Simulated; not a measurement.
# C2Cl2O4Pb2, LDA: a self-consistent calculation at fixed positions

Program: an electronic-structure code (development build), plane waves with its own PAW datasets. The cell is a slab in vacuum. It was generated, and needn't be a real material.

## Input

Lengths are in Å, energies in eV and positions fractional. Keys for the starting density, mixing and convergence are left out.

```yaml
crystal:
  lattice:
    - [4.55904, 0.0, 0.0]
    - [0.15116, -4.165187, 0.0]
    - [0.0, 0.0, 24.83526825]
  atoms:
    - { symbol: C, position: [0.418451, 0.662956, 0.38419547] }
    - { symbol: C, position: [0.690758, 0.396105, 0.38609389] }
    - { symbol: Cl, position: [0.420699, 0.358139, 0.53109372] }
    - { symbol: Cl, position: [0.951002, 0.845378, 0.61759957] }
    - { symbol: O, position: [0.422671, 0.841649, 0.42687377] }
    - { symbol: O, position: [0.235866, 0.701004, 0.34225521] }
    - { symbol: O, position: [0.703994, 0.220173, 0.34552556] }
    - { symbol: O, position: [0.868677, 0.360105, 0.42843657] }
    - { symbol: Pb, position: [0.901915, 0.838732, 0.48789289] }
    - { symbol: Pb, position: [0.468727, 0.357328, 0.65774479] }
kpoints:
  mp_grid: { grid: [4, 4, 1], shift: [0.0, 0.5, 0.0] }
magnetization:
  spin_polarized: false
scf:
  occupations: { method: fermi_dirac }
  lower_state_search: "off"
hamiltonian:
  pseudopotentials: { kind: paw }
  xc: lda
efield:
  axis: 3
  dipole_correction: true
basis:
  ecutwfc: 420
```

## Result

- Free energy: -27995.9413 eV per cell, -2799.5941 eV per atom (its zero depends on the PAW datasets)
- Energy extrapolated to zero smearing: -27995.8372 eV per cell
- Valence electrons: 74
- k-points at the start of the run: 8
- Spin: not polarised

Electrons near each atom are the smooth valence density's integral over a sphere (radii in Å: C 1.06, Cl 1.28, O 0.95, Pb 1.40). The spheres may overlap, only waves up to 11 Å⁻¹ are summed, and the values aren't ionic charges.

| Atom | Electrons |
|---|---|
| C 1 | 4.98 |
| C 2 | 5.21 |
| Cl 3 | 6.08 |
| Cl 4 | 6.07 |
| O 5 | 5.82 |
| O 6 | 5.63 |
| O 7 | 5.79 |
| O 8 | 5.79 |
| Pb 9 | 11.71 |
| Pb 10 | 11.73 |

Long-wave Fourier components of the smooth valence density, as its integral over the cell times exp(-iG·r), in electrons:

| h k l | d, Å | Re | Im |
|---|---|---|---|
| 0 0 1 | 24.835 | -56.6 | -3.97 |
| 0 0 2 | 12.418 | 18.4 | 8.30 |
| 0 0 3 | 8.278 | 11.7 | -11.5 |
| 0 0 4 | 6.209 | -15.6 | 11.3 |
| 0 0 5 | 4.967 | -0.55 | -7.65 |
| 1 0 0 | 4.556 | -7.02 | 5.38 |
| 1 0 1 | 4.481 | 4.93 | -8.38 |
| 1 0 -1 | 4.481 | -0.38 | -2.87 |
| 1 0 2 | 4.277 | 3.26 | 7.35 |
| 1 0 -2 | 4.277 | 11.5 | 3.96 |
| 0 1 0 | 4.165 | -5.84 | 1.78 |
| 0 0 6 | 4.139 | 16.2 | 2.74 |
| 0 1 1 | 4.108 | 7.96 | -4.88 |
| 0 1 -1 | 4.108 | -2.74 | -2.83 |

This state isn't known to be the ground state.
